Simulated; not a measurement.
# S8CuFeAl3, LDA: a self-consistent calculation at fixed positions

Program: an electronic-structure code (development build), plane waves with its own PAW datasets. The cell is a crystal's, with a point defect. It was generated, and needn't be a real material.

## Input

Lengths are in Å, energies in eV and positions fractional. Keys for the starting density, mixing and convergence are left out.

```yaml
crystal:
  lattice:
    - [-0.00171, 4.905563, 4.91354]
    - [4.918596, -0.013046, 4.924876]
    - [4.917444, 4.915747, -0.011894]
  atoms:
    - { symbol: S, position: [0.603346, 0.607406, 0.609782] }
    - { symbol: S, position: [0.144734, 0.619932, 0.605608] }
    - { symbol: S, position: [0.621121, 0.628699, 0.135783] }
    - { symbol: S, position: [0.620648, 0.168452, 0.60454] }
    - { symbol: S, position: [0.127737, 0.144711, 0.12826] }
    - { symbol: S, position: [0.587267, 0.136573, 0.1365] }
    - { symbol: S, position: [0.13679, 0.125814, 0.616277] }
    - { symbol: S, position: [0.143505, 0.607265, 0.1155] }
    - { symbol: Cu, position: [0.759256, 0.74308, 0.745735] }
    - { symbol: Fe, position: [0.000971, 0.00669, 0.001935] }
    - { symbol: Al, position: [0.869205, 0.382673, 0.379392] }
    - { symbol: Al, position: [0.358685, 0.384503, 0.877934] }
    - { symbol: Al, position: [0.359427, 0.864727, 0.38879] }
kpoints:
  mp_grid: { grid: [3, 3, 3], shift: [0.5, 0.5, 0.0] }
magnetization:
  spin_polarized: false
scf:
  occupations: { method: cold, width: 0.0258 }
  lower_state_search: "off"
hamiltonian:
  pseudopotentials: { kind: paw }
  xc: lda
total_charge: 1
basis:
  ecutwfc: 420
```

## Result

- Free energy: -19482.8448 eV per cell, -1498.6804 eV per atom (its zero depends on the PAW datasets)
- Energy extrapolated to zero smearing: -19482.8442 eV per cell
- Valence electrons: 91
- k-points at the start of the run: 14
- Spin: not polarised

Electrons near each atom are the smooth valence density's integral over a sphere (radii in Å: S 1.32, Cu 1.40, Fe 1.40, Al 1.40). The spheres may overlap, only waves up to 11 Å⁻¹ are summed, and the values aren't ionic charges.

| Atom | Electrons |
|---|---|
| S 1 | 5.49 |
| S 2 | 5.32 |
| S 3 | 5.22 |
| S 4 | 5.20 |
| S 5 | 5.45 |
| S 6 | 5.17 |
| S 7 | 5.23 |
| S 8 | 5.26 |
| Cu 9 | 18.62 |
| Fe 10 | 15.74 |
| Al 11 | 2.47 |
| Al 12 | 2.57 |
| Al 13 | 2.48 |

Long-wave Fourier components of the smooth valence density, as its integral over the cell times exp(-iG·r), in electrons:

| h k l | d, Å | Re | Im |
|---|---|---|---|
| 0 1 0 | 5.691 | 9.48 | 13.5 |
| 0 0 1 | 5.690 | 10.7 | 14.4 |
| 1 0 0 | 5.674 | 11.7 | 13.2 |
| 1 1 1 | 5.671 | 7.75 | -12.0 |
| 1 1 0 | 4.925 | -2.01 | -1.91 |
| 0 1 1 | 4.919 | -2.72 | -3.36 |
| 1 0 1 | 4.917 | -2.09 | -1.12 |
| 0 1 -1 | 3.488 | 27.1 | 0.32 |
| 1 0 -1 | 3.481 | 27.0 | -2.12 |
| 1 2 1 | 3.480 | 28.9 | -0.57 |
| 1 -1 0 | 3.479 | 27.1 | -1.46 |
| 1 1 2 | 3.477 | 28.5 | 0.14 |
| 2 1 1 | 3.472 | 28.7 | -3.90 |
| 1 2 0 | 2.973 | 11.4 | -15.6 |

This state isn't known to be the ground state.
